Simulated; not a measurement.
# Pd4Ta4Mg4, r2SCAN: a self-consistent calculation at fixed positions

Program: an electronic-structure code (development build), plane waves with its own PAW datasets. The cell is a known structure type with other elements put in, then strained and with its atoms displaced. It was generated, and needn't be a real material.

## Input

Lengths are in Å, energies in eV and positions fractional. Keys for the starting density, mixing and convergence are left out.

```yaml
crystal:
  lattice:
    - [6.919347, -0.073895, 0.166493]
    - [-0.043652, 3.986528, -0.099966]
    - [0.194948, -0.198145, 8.339687]
  atoms:
    - { symbol: Pd, position: [0.256678, 0.190527, 0.383942] }
    - { symbol: Pd, position: [0.223954, 0.790568, 0.84733] }
    - { symbol: Pd, position: [0.77304, 0.163521, 0.136705] }
    - { symbol: Pd, position: [0.750628, 0.709334, 0.620713] }
    - { symbol: Ta, position: [0.007476, 0.274872, 0.706276] }
    - { symbol: Ta, position: [0.44129, 0.675411, 0.151888] }
    - { symbol: Ta, position: [0.495842, 0.243012, 0.831134] }
    - { symbol: Ta, position: [0.008329, 0.800298, 0.322253] }
    - { symbol: Mg, position: [0.157249, 0.320762, 0.095805] }
    - { symbol: Mg, position: [0.336284, 0.768732, 0.577416] }
    - { symbol: Mg, position: [0.625361, 0.27632, 0.440964] }
    - { symbol: Mg, position: [0.831467, 0.763436, 0.926553] }
kpoints:
  mp_grid: { grid: [3, 5, 2], shift: [0.0, 0.5, 0.5] }
magnetization:
  spin_polarized: false
scf:
  occupations: { method: fermi_dirac, width: 0.0129 }
  lower_state_search: "off"
hamiltonian:
  pseudopotentials: { kind: paw }
  xc: r2scan
basis:
  ecutwfc: 500
```

## Result

- Free energy: -75421.4108 eV per cell, -6285.1176 eV per atom (its zero depends on the PAW datasets)
- Energy extrapolated to zero smearing: -75421.4064 eV per cell
- Valence electrons: 164
- k-points at the start of the run: 15
- Spin: not polarised

Electrons near each atom are the smooth valence density's integral over a sphere (radii in Å: Pd 1.40, Ta 1.40, Mg 1.40). The spheres may overlap, only waves up to 11 Å⁻¹ are summed, and the values aren't ionic charges.

| Atom | Electrons |
|---|---|
| Pd 1 | 17.61 |
| Pd 2 | 17.56 |
| Pd 3 | 17.36 |
| Pd 4 | 17.43 |
| Ta 5 | 10.84 |
| Ta 6 | 10.85 |
| Ta 7 | 10.83 |
| Ta 8 | 10.98 |
| Mg 9 | 9.37 |
| Mg 10 | 9.34 |
| Mg 11 | 9.14 |
| Mg 12 | 9.29 |

Long-wave Fourier components of the smooth valence density, as its integral over the cell times exp(-iG·r), in electrons:

| h k l | d, Å | Re | Im |
|---|---|---|---|
| 0 0 1 | 8.325 | -0.79 | 2.66 |
| 1 0 0 | 6.912 | 3.49 | -6.42 |
| 1 0 1 | 5.444 | 1.54 | 0.95 |
| 1 0 -1 | 5.200 | 4.57 | 1.63 |
| 0 0 2 | 4.163 | -6.67 | -1.71 |
| 0 1 0 | 3.982 | 6.99 | 1.66 |
| 0 1 -1 | 3.662 | 23.9 | 5.46 |
| 1 0 2 | 3.642 | 20.3 | 6.00 |
| 0 1 1 | 3.527 | -22.3 | -4.75 |
| 1 0 -2 | 3.495 | -36.5 | 4.95 |
| 1 -1 0 | 3.481 | 3.77 | -5.08 |
| 2 0 0 | 3.456 | -32.9 | 3.36 |
| 1 1 0 | 3.421 | 4.79 | 1.54 |
| 1 -1 1 | 3.289 | -1.60 | 10.4 |

This state isn't known to be the ground state.
